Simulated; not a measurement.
# In2O6B2, PBEsol: a self-consistent calculation at fixed positions

Program: an electronic-structure code (development build), plane waves with its own PAW datasets. The cell is a slab in vacuum. It was generated, and needn't be a real material.

## Input

Lengths are in Å, energies in eV and positions fractional. Keys for the starting density, mixing and convergence are left out.

```yaml
crystal:
  lattice:
    - [8.404369, 0.0, 0.0]
    - [1.239171, 4.56673, 0.0]
    - [0.0, 0.0, 18.83361179]
  atoms:
    - { symbol: In, position: [0.146212, 0.112145, 0.47992943] }
    - { symbol: In, position: [0.822257, 0.770958, 0.54698785] }
    - { symbol: O, position: [0.903056, 0.070452, 0.48577564] }
    - { symbol: O, position: [0.065828, 0.494593, 0.54079323] }
    - { symbol: O, position: [0.789439, 0.562277, 0.45132076] }
    - { symbol: O, position: [0.37102, 0.137211, 0.4791748] }
    - { symbol: O, position: [0.595213, 0.00728, 0.54867924] }
    - { symbol: O, position: [0.482272, 0.652204, 0.51123513] }
    - { symbol: B, position: [0.776525, 0.310434, 0.45185684] }
    - { symbol: B, position: [0.48111, 0.947091, 0.51290672] }
kpoints:
  mp_grid: { grid: [3, 4, 1], shift: [0.5, 0.0, 0.0] }
magnetization:
  spin_polarized: false
scf:
  occupations: { method: fermi_dirac, width: 0.1207 }
  lower_state_search: "off"
hamiltonian:
  pseudopotentials: { kind: paw }
  xc: pbesol
efield:
  axis: 3
  dipole_correction: true
basis:
  ecutwfc: 420
```

## Result

- Free energy: -14715.2309 eV per cell, -1471.5231 eV per atom (its zero depends on the PAW datasets)
- Energy extrapolated to zero smearing: -14715.1354 eV per cell
- Valence electrons: 68
- k-points at the start of the run: 7
- Spin: not polarised

Electrons near each atom are the smooth valence density's integral over a sphere (radii in Å: In 1.40, O 0.95, B 1.15). The spheres may overlap, only waves up to 11 Å⁻¹ are summed, and the values aren't ionic charges.

| Atom | Electrons |
|---|---|
| In 1 | 11.61 |
| In 2 | 11.75 |
| O 3 | 5.76 |
| O 4 | 5.51 |
| O 5 | 5.93 |
| O 6 | 5.92 |
| O 7 | 5.94 |
| O 8 | 5.64 |
| B 9 | 4.49 |
| B 10 | 6.29 |

Long-wave Fourier components of the smooth valence density, as the integral over the cell of the density times exp(-iG·r), in electrons:

| h k l | d, Å | Re | Im |
|---|---|---|---|
| 0 0 1 | 18.834 | -65.5 | 2.14 |
| 0 0 2 | 9.417 | 58.6 | -3.84 |
| 1 0 0 | 8.111 | 6.73 | 8.31 |
| 1 0 1 | 7.450 | -8.55 | -8.00 |
| 1 0 -1 | 7.450 | -4.21 | -6.87 |
| 0 0 3 | 6.278 | -48.4 | 4.79 |
| 1 0 2 | 6.146 | 9.50 | 6.12 |
| 1 0 -2 | 6.146 | 1.31 | 3.90 |
| 1 0 3 | 4.965 | -9.58 | -3.17 |
| 1 0 -3 | 4.965 | 1.59 | 0.06 |
| 0 0 4 | 4.708 | 36.6 | -4.82 |
| 0 1 0 | 4.567 | 9.67 | 1.97 |
| 1 1 0 | 4.517 | -17.8 | -7.93 |
| 0 1 1 | 4.438 | -13.9 | -1.25 |

This state isn't known to be the ground state.
